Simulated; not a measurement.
# Pt17Y17, PBE: a self-consistent calculation at fixed positions

Program: an electronic-structure code (development build), plane waves with its own PAW datasets. The cell is a slab in vacuum. It was generated, and needn't be a real material.

## Input

Lengths are in Å, energies in eV and positions fractional. Keys for the starting density, mixing and convergence are left out.

```yaml
crystal:
  lattice:
    - [3.599666, 0.0, 0.0]
    - [-0.080258, 3.536035, 0.0]
    - [0.0, 0.0, 76.15983395]
  atoms:
    - { symbol: Pt, position: [0.042708, 0.037981, 0.11160739] }
    - { symbol: Pt, position: [0.957448, 0.002794, 0.16051314] }
    - { symbol: Pt, position: [0.074673, 0.05676, 0.20514105] }
    - { symbol: Pt, position: [0.993798, 0.13765, 0.25015271] }
    - { symbol: Pt, position: [0.02259, 0.109388, 0.29668049] }
    - { symbol: Pt, position: [0.938919, 0.159876, 0.34816732] }
    - { symbol: Pt, position: [0.029995, 0.195137, 0.39388356] }
    - { symbol: Pt, position: [0.988628, 0.12314, 0.440095] }
    - { symbol: Pt, position: [0.122587, 0.139572, 0.48696698] }
    - { symbol: Pt, position: [0.102019, 0.238356, 0.52802343] }
    - { symbol: Pt, position: [0.122186, 0.239889, 0.57962081] }
    - { symbol: Pt, position: [0.132197, 0.283957, 0.63119571] }
    - { symbol: Pt, position: [0.071039, 0.233203, 0.67532664] }
    - { symbol: Pt, position: [0.139, 0.278455, 0.72000578] }
    - { symbol: Pt, position: [0.069724, 0.234617, 0.76510551] }
    - { symbol: Pt, position: [0.172412, 0.32275, 0.81748566] }
    - { symbol: Pt, position: [0.155277, 0.405357, 0.86452929] }
    - { symbol: "Y", position: [0.491128, 0.445813, 0.13690954] }
    - { symbol: "Y", position: [0.553341, 0.55666, 0.18141343] }
    - { symbol: "Y", position: [0.53488, 0.565913, 0.23064002] }
    - { symbol: "Y", position: [0.377919, 0.553671, 0.27378597] }
    - { symbol: "Y", position: [0.57754, 0.627877, 0.32043866] }
    - { symbol: "Y", position: [0.571692, 0.533427, 0.36941092] }
    - { symbol: "Y", position: [0.466351, 0.676512, 0.41443336] }
    - { symbol: "Y", position: [0.5779, 0.767444, 0.46146351] }
    - { symbol: "Y", position: [0.545452, 0.683253, 0.50829236] }
    - { symbol: "Y", position: [0.594985, 0.713282, 0.55757826] }
    - { symbol: "Y", position: [0.637671, 0.704584, 0.60130117] }
    - { symbol: "Y", position: [0.630098, 0.779053, 0.64632991] }
    - { symbol: "Y", position: [0.632818, 0.771241, 0.69925467] }
    - { symbol: "Y", position: [0.555982, 0.777267, 0.7456054] }
    - { symbol: "Y", position: [0.684948, 0.83622, 0.79140253] }
    - { symbol: "Y", position: [0.589794, 0.932958, 0.84302057] }
    - { symbol: "Y", position: [0.617121, 0.882172, 0.88839261] }
kpoints:
  mp_grid: { grid: [5, 5, 1], shift: [0.5, 0.5, 0.0] }
magnetization:
  spin_polarized: false
scf:
  occupations: { method: fermi_dirac }
  lower_state_search: "off"
hamiltonian:
  pseudopotentials: { kind: paw }
  xc: pbe
efield:
  axis: 3
  dipole_correction: true
basis:
  ecutwfc: 420
```

## Result

- Free energy: -278351.6865 eV per cell, -8186.8143 eV per atom (its zero depends on the PAW datasets)
- Energy extrapolated to zero smearing: -278351.4148 eV per cell
- Valence electrons: 493
- k-points at the start of the run: 13
- Spin: not polarised

Electrons near each atom are the smooth valence density's integral over a sphere (radii in Å: Pt 1.40, Y 1.40). The spheres may overlap, only waves up to 11 Å⁻¹ are summed, and the values aren't ionic charges.

| Atom | Electrons |
|---|---|
| Pt 1 | 16.68 |
| Pt 2 | 17.00 |
| Pt 3 | 16.86 |
| Pt 4 | 17.05 |
| Pt 5 | 16.96 |
| Pt 6 | 16.99 |
| Pt 7 | 17.01 |
| Pt 8 | 16.99 |
| Pt 9 | 16.96 |
| Pt 10 | 16.91 |
| Pt 11 | 16.98 |
| Pt 12 | 17.03 |
| Pt 13 | 16.81 |
| Pt 14 | 16.93 |
| Pt 15 | 16.98 |
| Pt 16 | 16.83 |
| Pt 17 | 16.95 |
| Y 18 | 8.81 |
| Y 19 | 8.93 |
| Y 20 | 8.93 |
| Y 21 | 8.99 |
| Y 22 | 8.79 |
| Y 23 | 9.07 |
| Y 24 | 8.89 |
| Y 25 | 9.00 |
| Y 26 | 9.02 |
| Y 27 | 8.80 |
| Y 28 | 8.83 |
| Y 29 | 9.01 |
| Y 30 | 8.88 |
| Y 31 | 8.91 |
| Y 32 | 8.78 |
| Y 33 | 8.89 |
| Y 34 | 8.77 |

Long-wave Fourier components of the smooth valence density, as its integral over the cell times exp(-iG·r), in electrons:

| h k l | d, Å | Re | Im |
|---|---|---|---|
| 0 0 1 | 76.160 | -116 | -4.95 |
| 0 0 2 | 38.080 | -92.5 | -4.21 |
| 0 0 3 | 25.387 | -62.8 | -3.66 |
| 0 0 4 | 19.040 | -24.7 | 6.55 |
| 0 0 5 | 15.232 | -2.80 | -3.48 |
| 0 0 6 | 12.693 | 17.7 | -3.27 |
| 0 0 7 | 10.880 | 25.8 | 3.78 |
| 0 0 8 | 9.520 | 32.8 | 3.45 |
| 0 0 9 | 8.462 | 2.38 | 6.67 |
| 0 0 10 | 7.616 | -1.80 | 3.76 |
| 0 0 11 | 6.924 | -9.88 | -5.29 |
| 0 0 12 | 6.347 | -6.49 | -7.56 |
| 0 0 13 | 5.858 | -19.1 | -5.07 |
| 0 0 14 | 5.440 | 1.64 | -11.4 |

This state isn't known to be the ground state.
